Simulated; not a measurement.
# OC5N2H6, a composed functional: a self-consistent calculation at fixed positions

Program: an electronic-structure code (development build), plane waves with its own PAW datasets. The system is an isolated atom, molecule or cluster in a periodic box.

## Input

Lengths are in Å, energies in eV and positions fractional. Keys for the starting density, mixing and convergence are left out.

```yaml
crystal:
  lattice:
    - [14.430918, 0.0, 0.0]
    - [0.0, 11.892545, 0.0]
    - [0.0, 0.0, 16.333622]
  atoms:
    - { symbol: O, position: [0.407877238, 0.585665376, 0.274799987] }
    - { symbol: C, position: [0.42468194, 0.514273442, 0.327315907] }
    - { symbol: "N", position: [0.376842347, 0.404033345, 0.324756506] }
    - { symbol: C, position: [0.496490978, 0.536201832, 0.393270886] }
    - { symbol: "N", position: [0.458861072, 0.518058284, 0.475271642] }
    - { symbol: C, position: [0.510102495, 0.502705508, 0.536476546] }
    - { symbol: C, position: [0.563452731, 0.482300584, 0.59941862] }
    - { symbol: C, position: [0.618558221, 0.464778724, 0.662258388] }
    - { symbol: H, position: [0.311032121, 0.420208993, 0.311477145] }
    - { symbol: H, position: [0.373894869, 0.377419567, 0.386303407] }
    - { symbol: H, position: [0.555098268, 0.479705931, 0.386980095] }
    - { symbol: H, position: [0.522198799, 0.622580433, 0.388677477] }
    - { symbol: H, position: [0.688967879, 0.44872992, 0.656266534] }
    - { symbol: H, position: [0.589612726, 0.468364449, 0.725200013] }
kpoints:
  mp_grid: { grid: [1, 1, 1], shift: [0.0, 0.0, 0.0] }
magnetization:
  spin_polarized: false
scf:
  occupations: { method: fermi_dirac }
  lower_state_search: "off"
hamiltonian:
  pseudopotentials: { kind: paw }
  xc:
    exchange: { pbe: { weight: 1.0, kappa: 1.295, mu: 0.2669 } }
    correlation: lyp
basis:
  ecutwfc: 420
```

## Result

- Free energy: -2719.2695 eV per cell, -194.2335 eV per atom (its zero depends on the PAW datasets)
- Energy extrapolated to zero smearing: -2719.2695 eV per cell
- Valence electrons: 42
- k-points at the start of the run: 1
- Spin: not polarised

Electrons near each atom are the smooth valence density's integral over a sphere (radii in Å: O 0.95, C 1.06, N 1.02, H 0.66). The spheres may overlap, only waves up to 11 Å⁻¹ are summed, and the values aren't ionic charges.

| Atom | Electrons |
|---|---|
| O 1 | 5.91 |
| C 2 | 5.09 |
| N 3 | 5.40 |
| C 4 | 4.73 |
| N 5 | 5.42 |
| C 6 | 4.81 |
| C 7 | 4.62 |
| C 8 | 4.58 |
| H 9 | 1.01 |
| H 10 | 0.91 |
| H 11 | 0.89 |
| H 12 | 0.88 |
| H 13 | 0.94 |
| H 14 | 0.85 |

Long-wave Fourier components of the smooth valence density, as its integral over the cell times exp(-iG·r), in electrons:

| h k l | d, Å | Re | Im |
|---|---|---|---|
| 0 0 1 | 16.334 | -25.2 | -11.5 |
| 1 0 0 | 14.431 | -35.1 | -5.23 |
| 0 1 0 | 11.893 | -37.9 | -0.12 |
| 1 0 1 | 10.815 | 8.55 | 10.9 |
| 1 0 -1 | 10.815 | 35.2 | -8.42 |
| 0 1 1 | 9.614 | 25.5 | 9.75 |
| 0 1 -1 | 9.614 | 20.8 | -8.67 |
| 1 1 0 | 9.178 | 32.2 | 2.91 |
| 1 -1 0 | 9.178 | 31.6 | 4.86 |
| 0 0 2 | 8.167 | -3.77 | 7.17 |
| 1 1 1 | 8.001 | -10.8 | -7.08 |
| 1 1 -1 | 8.001 | -29.1 | 5.79 |
| 1 -1 1 | 8.001 | -6.48 | -10.2 |
| 1 -1 -1 | 8.001 | -34.6 | 8.28 |

This state isn't known to be the ground state.
